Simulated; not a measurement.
# Mo2W4O8, r2SCAN: a self-consistent calculation at fixed positions

Program: an electronic-structure code (development build), plane waves with its own PAW datasets. The cell is a known structure type with other elements put in, at an estimated volume. It was generated, and needn't be a real material.

## Input

Lengths are in Å, energies in eV and positions fractional. Keys for the starting density, mixing and convergence are left out.

```yaml
crystal:
  lattice:
    - [0.0, 4.29449115, 4.29449115]
    - [4.29449115, 0.0, 4.29449115]
    - [4.29449115, 4.29449115, 0.0]
  atoms:
    - { symbol: Mo, position: [0.125, 0.125, 0.125] }
    - { symbol: Mo, position: [0.875, 0.875, 0.875] }
    - { symbol: W, position: [0.5, 0.5, 0.5] }
    - { symbol: W, position: [0.0, 0.5, 0.5] }
    - { symbol: W, position: [0.5, 0.5, 0.0] }
    - { symbol: W, position: [0.5, 0.0, 0.5] }
    - { symbol: O, position: [0.2617, 0.2617, 0.2617] }
    - { symbol: O, position: [0.2851, 0.7383, 0.7383] }
    - { symbol: O, position: [0.2617, 0.2617, 0.7149] }
    - { symbol: O, position: [0.7383, 0.2851, 0.7383] }
    - { symbol: O, position: [0.7149, 0.2617, 0.2617] }
    - { symbol: O, position: [0.7383, 0.7383, 0.7383] }
    - { symbol: O, position: [0.2617, 0.7149, 0.2617] }
    - { symbol: O, position: [0.7383, 0.7383, 0.2851] }
kpoints:
  mp_grid: { grid: [4, 4, 4], shift: [0.0, 0.0, 0.0] }
magnetization:
  spin_polarized: false
scf:
  occupations: { method: cold, width: 0.04 }
  lower_state_search: "off"
hamiltonian:
  pseudopotentials: { kind: paw }
  xc: r2scan
basis:
  ecutwfc: 500
```

## Result

- Free energy: -56061.9587 eV per cell, -4004.4256 eV per atom (its zero depends on the PAW datasets)
- Energy extrapolated to zero smearing: -56061.9548 eV per cell
- Valence electrons: 132
- k-points at the start of the run: 8
- Spin: not polarised

Electrons near each atom are the smooth valence density's integral over a sphere (radii in Å: Mo 1.40, W 1.40, O 0.95). The spheres may overlap, only waves up to 11 Å⁻¹ are summed, and the values aren't ionic charges.

| Atom | Electrons |
|---|---|
| Mo 1 | 12.93 |
| Mo 2 | 12.93 |
| W 3 | 13.05 |
| W 4 | 13.05 |
| W 5 | 13.05 |
| W 6 | 13.05 |
| O 7 | 5.90 |
| O 8 | 5.90 |
| O 9 | 5.90 |
| O 10 | 5.90 |
| O 11 | 5.90 |
| O 12 | 5.90 |
| O 13 | 5.90 |
| O 14 | 5.90 |

Long-wave Fourier components of the smooth valence density, as its integral over the cell times exp(-iG·r), in electrons:

| h k l | d, Å | Re | Im |
|---|---|---|---|
| 0 0 1 | 4.959 | -10.7 | 0.00 |
| 0 1 0 | 4.959 | -10.7 | 0.00 |
| 1 0 0 | 4.959 | -10.7 | 0.00 |
| 1 1 1 | 4.959 | 10.7 | 0.00 |
| 0 1 -1 | 3.037 | 16.4 | 0.00 |
| 1 0 -1 | 3.037 | 16.4 | 0.00 |
| 1 1 2 | 3.037 | -16.4 | 0.00 |
| 1 2 1 | 3.037 | -16.4 | 0.00 |
| 1 -1 0 | 3.037 | 16.4 | 0.00 |
| 2 1 1 | 3.037 | -16.4 | 0.00 |
| 0 1 2 | 2.590 | -20.5 | 0.00 |
| 0 2 1 | 2.590 | -20.5 | 0.00 |
| 1 0 2 | 2.590 | -20.5 | 0.00 |
| 1 1 -1 | 2.590 | 20.5 | 0.00 |

This state isn't known to be the ground state.
